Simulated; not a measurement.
# Bi2Ba2Ag2SrCd2Sb2, a composed functional: a self-consistent calculation at fixed positions

Program: an electronic-structure code (development build), plane waves with its own PAW datasets. The cell is a stack of two films. It was generated, and needn't be a real material.

## Input

Lengths are in Å, energies in eV and positions fractional. Keys for the starting density, mixing and convergence are left out.

```yaml
crystal:
  lattice:
    - [8.469985, -0.369056, -0.085607]
    - [-0.210149, 4.770783, -0.045497]
    - [-0.092974, -0.086775, 9.582457]
  atoms:
    - { symbol: Bi, position: [0.412068, 0.379815, 0.421627] }
    - { symbol: Bi, position: [0.922433, 0.357235, 0.112252] }
    - { symbol: Ba, position: [0.943181, 0.410243, 0.432943] }
    - { symbol: Ba, position: [0.414423, 0.395106, 0.094621] }
    - { symbol: Ag, position: [0.681804, 0.887723, 0.250261] }
    - { symbol: Ag, position: [0.178862, 0.874278, 0.264211] }
    - { symbol: Sr, position: [0.518172, 0.423649, 0.731819] }
    - { symbol: Cd, position: [0.143717, 0.915087, 0.848988] }
    - { symbol: Cd, position: [0.876215, 0.883729, 0.605732] }
    - { symbol: Sb, position: [0.766883, 0.942913, 0.880172] }
    - { symbol: Sb, position: [0.241377, 0.93891, 0.588321] }
kpoints:
  mp_grid: { grid: [2, 4, 2], shift: [0.5, 0.0, 0.0] }
magnetization:
  spin_polarized: false
scf:
  occupations: { method: fermi_dirac, width: 0.0442 }
  lower_state_search: "off"
hamiltonian:
  pseudopotentials: { kind: paw }
  xc: { exchange: { rpw86: 0.57, pbe: 0.43 }, correlation: lyp }
basis:
  ecutwfc: 420
```

## Result

- Free energy: -85179.9160 eV per cell, -7743.6287 eV per atom (its zero depends on the PAW datasets)
- Energy extrapolated to zero smearing: -85179.9025 eV per cell
- Valence electrons: 168
- k-points at the start of the run: 8
- Spin: not polarised

Electrons near each atom are the smooth valence density's integral over a sphere (radii in Å: Bi 1.40, Ba 1.40, Ag 1.40, Sr 1.40, Cd 1.40, Sb 1.40). The spheres may overlap, only waves up to 11 Å⁻¹ are summed, and the values aren't ionic charges.

| Atom | Electrons |
|---|---|
| Bi 1 | 12.92 |
| Bi 2 | 12.80 |
| Ba 3 | 7.47 |
| Ba 4 | 7.37 |
| Ag 5 | 17.93 |
| Ag 6 | 17.96 |
| Sr 7 | 8.04 |
| Cd 8 | 18.73 |
| Cd 9 | 18.87 |
| Sb 10 | 13.09 |
| Sb 11 | 13.18 |

Long-wave Fourier components of the smooth valence density, as its integral over the cell times exp(-iG·r), in electrons:

| h k l | d, Å | Re | Im |
|---|---|---|---|
| 0 0 1 | 9.580 | -10.7 | -7.14 |
| 1 0 0 | 8.444 | 20.1 | -2.59 |
| 1 0 -1 | 6.402 | 2.94 | -0.26 |
| 1 0 1 | 6.269 | 4.20 | 17.3 |
| 0 0 2 | 4.790 | -19.3 | -0.57 |
| 0 1 0 | 4.756 | 41.1 | 23.3 |
| 1 -1 0 | 4.309 | 24.9 | -16.6 |
| 0 1 -1 | 4.294 | 6.08 | -20.9 |
| 0 1 1 | 4.227 | -6.85 | 10.6 |
| 2 0 0 | 4.222 | -21.7 | 3.21 |
| 1 0 -2 | 4.204 | -5.58 | 6.45 |
| 1 0 2 | 4.129 | 13.7 | -7.49 |
| 1 1 0 | 3.997 | 23.2 | 14.9 |
| 1 -1 1 | 3.941 | 4.46 | 30.1 |

This state isn't known to be the ground state.
